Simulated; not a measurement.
# Tb2Cu2Sb4, r2SCAN: a self-consistent calculation at fixed positions

Program: an electronic-structure code (development build), plane waves with its own PAW datasets. The cell is a slab in vacuum. It was generated, and needn't be a real material.

## Input

Lengths are in Å, energies in eV and positions fractional. Keys for the starting density, mixing and convergence are left out.

```yaml
crystal:
  lattice:
    - [9.883888, 0.0, 0.0]
    - [-0.176482, 4.24717, 0.0]
    - [0.0, 0.0, 19.20275741]
  atoms:
    - { symbol: Tb, position: [0.760371, 0.254201, 0.55609385] }
    - { symbol: Tb, position: [0.258679, 0.766469, 0.44422302] }
    - { symbol: Cu, position: [0.01114, 0.754822, 0.55288541] }
    - { symbol: Cu, position: [0.014198, 0.242591, 0.44360836] }
    - { symbol: Sb, position: [0.508347, 0.759075, 0.55735524] }
    - { symbol: Sb, position: [0.496466, 0.238449, 0.44264476] }
    - { symbol: Sb, position: [0.186277, 0.249625, 0.55041456] }
    - { symbol: Sb, position: [0.845963, 0.764429, 0.44333196] }
kpoints:
  mp_grid: { grid: [2, 4, 1], shift: [0.5, 0.5, 0.0] }
magnetization:
  spin_polarized: false
scf:
  occupations: { method: fermi_dirac, width: 0.0628 }
hamiltonian:
  pseudopotentials: { kind: paw }
  xc: r2scan
efield:
  axis: 3
  dipole_correction: true
  amplitude: -0.15
basis:
  ecutwfc: 500
```

## Result

- Free energy: -59161.5887 eV per cell, -7395.1986 eV per atom (its zero depends on the PAW datasets)
- Energy extrapolated to zero smearing: -59161.5107 eV per cell
- Valence electrons: 136
- k-points at the start of the run: 4
- Spin: not polarised

Electrons near each atom are the smooth valence density's integral over a sphere (radii in Å: Tb 1.40, Cu 1.40, Sb 1.40). The spheres may overlap, only waves up to 11 Å⁻¹ are summed, and the values aren't ionic charges.

| Atom | Electrons |
|---|---|
| Tb 1 | 16.75 |
| Tb 2 | 16.82 |
| Cu 3 | 18.38 |
| Cu 4 | 18.42 |
| Sb 5 | 13.04 |
| Sb 6 | 13.06 |
| Sb 7 | 13.15 |
| Sb 8 | 13.13 |

Long-wave Fourier components of the smooth valence density, as the integral over the cell of the density times exp(-iG·r), in electrons:

| h k l | d, Å | Re | Im |
|---|---|---|---|
| 0 0 1 | 19.203 | -126 | -0.86 |
| 1 0 0 | 9.875 | 22.3 | -3.91 |
| 0 0 2 | 9.601 | 99.1 | 1.40 |
| 1 0 1 | 8.782 | -25.4 | 3.10 |
| 1 0 -1 | 8.782 | -16.8 | 4.54 |
| 1 0 2 | 6.884 | 25.6 | -2.38 |
| 1 0 -2 | 6.884 | 9.90 | -4.71 |
| 0 0 3 | 6.401 | -61.2 | -1.38 |
| 1 0 3 | 5.371 | -22.5 | 1.90 |
| 1 0 -3 | 5.371 | -2.41 | 4.20 |
| 2 0 0 | 4.938 | 14.9 | 0.06 |
| 0 0 4 | 4.801 | 20.3 | 0.74 |
| 2 0 1 | 4.782 | -6.90 | -1.37 |
| 2 0 -1 | 4.782 | -20.6 | 1.52 |

This state isn't known to be the ground state. Spin polarisation was switched off, and a magnetic state may lie much lower.
